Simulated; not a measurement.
# CsOsMoO8, r2SCAN: a self-consistent calculation at fixed positions

Program: an electronic-structure code (development build), plane waves with its own PAW datasets. The cell is a crystal's, with a point defect. It was generated, and needn't be a real material.

## Input

Lengths are in Å, energies in eV and positions fractional. Keys for the starting density, mixing and convergence are left out.

```yaml
crystal:
  lattice:
    - [5.64774, -0.16076, 0.11219]
    - [-2.963092, 4.9576, -0.019293]
    - [0.162434, 0.061526, 8.166984]
  atoms:
    - { symbol: Cs, position: [0.051815, 0.024824, 0.986714] }
    - { symbol: Os, position: [0.011018, 0.011993, 0.49664] }
    - { symbol: Mo, position: [0.644459, 0.307586, 0.298994] }
    - { symbol: O, position: [0.316655, 0.63685, 0.90621] }
    - { symbol: O, position: [0.675901, 0.324361, 0.078047] }
    - { symbol: O, position: [0.151271, 0.308432, 0.639567] }
    - { symbol: O, position: [0.669514, 0.810816, 0.644236] }
    - { symbol: O, position: [0.206091, 0.871449, 0.617893] }
    - { symbol: O, position: [0.305176, 0.149219, 0.359098] }
    - { symbol: O, position: [0.831121, 0.675321, 0.366518] }
    - { symbol: O, position: [0.849894, 0.122242, 0.377232] }
kpoints:
  mp_grid: { grid: [4, 4, 3], shift: [0.0, 0.0, 0.5] }
magnetization:
  spin_polarized: false
scf:
  occupations: { method: fermi_dirac }
  lower_state_search: "off"
hamiltonian:
  pseudopotentials: { kind: paw }
  xc: r2scan
basis:
  ecutwfc: 500
```

## Result

- Free energy: -26584.6915 eV per cell, -2416.7901 eV per atom (its zero depends on the PAW datasets)
- Energy extrapolated to zero smearing: -26584.4983 eV per cell
- Valence electrons: 87
- k-points at the start of the run: 26
- Spin: not polarised

Electrons near each atom are the smooth valence density's integral over a sphere (radii in Å: Cs 1.40, Os 1.40, Mo 1.40, O 0.95). The spheres may overlap, only waves up to 11 Å⁻¹ are summed, and the values aren't ionic charges.

| Atom | Electrons |
|---|---|
| Cs 1 | 6.67 |
| Os 2 | 16.39 |
| Mo 3 | 13.77 |
| O 4 | 5.19 |
| O 5 | 5.58 |
| O 6 | 5.49 |
| O 7 | 5.40 |
| O 8 | 5.44 |
| O 9 | 6.11 |
| O 10 | 5.74 |
| O 11 | 5.90 |

Long-wave Fourier components of the smooth valence density, as its integral over the cell times exp(-iG·r), in electrons:

| h k l | d, Å | Re | Im |
|---|---|---|---|
| 0 0 1 | 8.161 | -24.0 | -10.6 |
| 1 -1 0 | 5.005 | 15.9 | -8.97 |
| 0 1 0 | 4.871 | 16.4 | -11.6 |
| 1 0 0 | 4.762 | 12.3 | 4.61 |
| 1 -1 1 | 4.320 | -33.8 | 6.04 |
| 1 -1 -1 | 4.216 | 4.21 | -2.47 |
| 0 1 1 | 4.214 | -33.8 | 3.34 |
| 1 0 1 | 4.191 | 5.00 | 2.08 |
| 0 1 -1 | 4.152 | 1.90 | -0.52 |
| 0 0 2 | 4.081 | 9.79 | 7.19 |
| 1 0 -1 | 4.039 | -30.2 | -6.41 |
| 1 -1 2 | 3.206 | 14.9 | 4.60 |
| 1 0 2 | 3.166 | 10.9 | -6.61 |
| 0 1 2 | 3.154 | 16.0 | 3.16 |

This state isn't known to be the ground state.
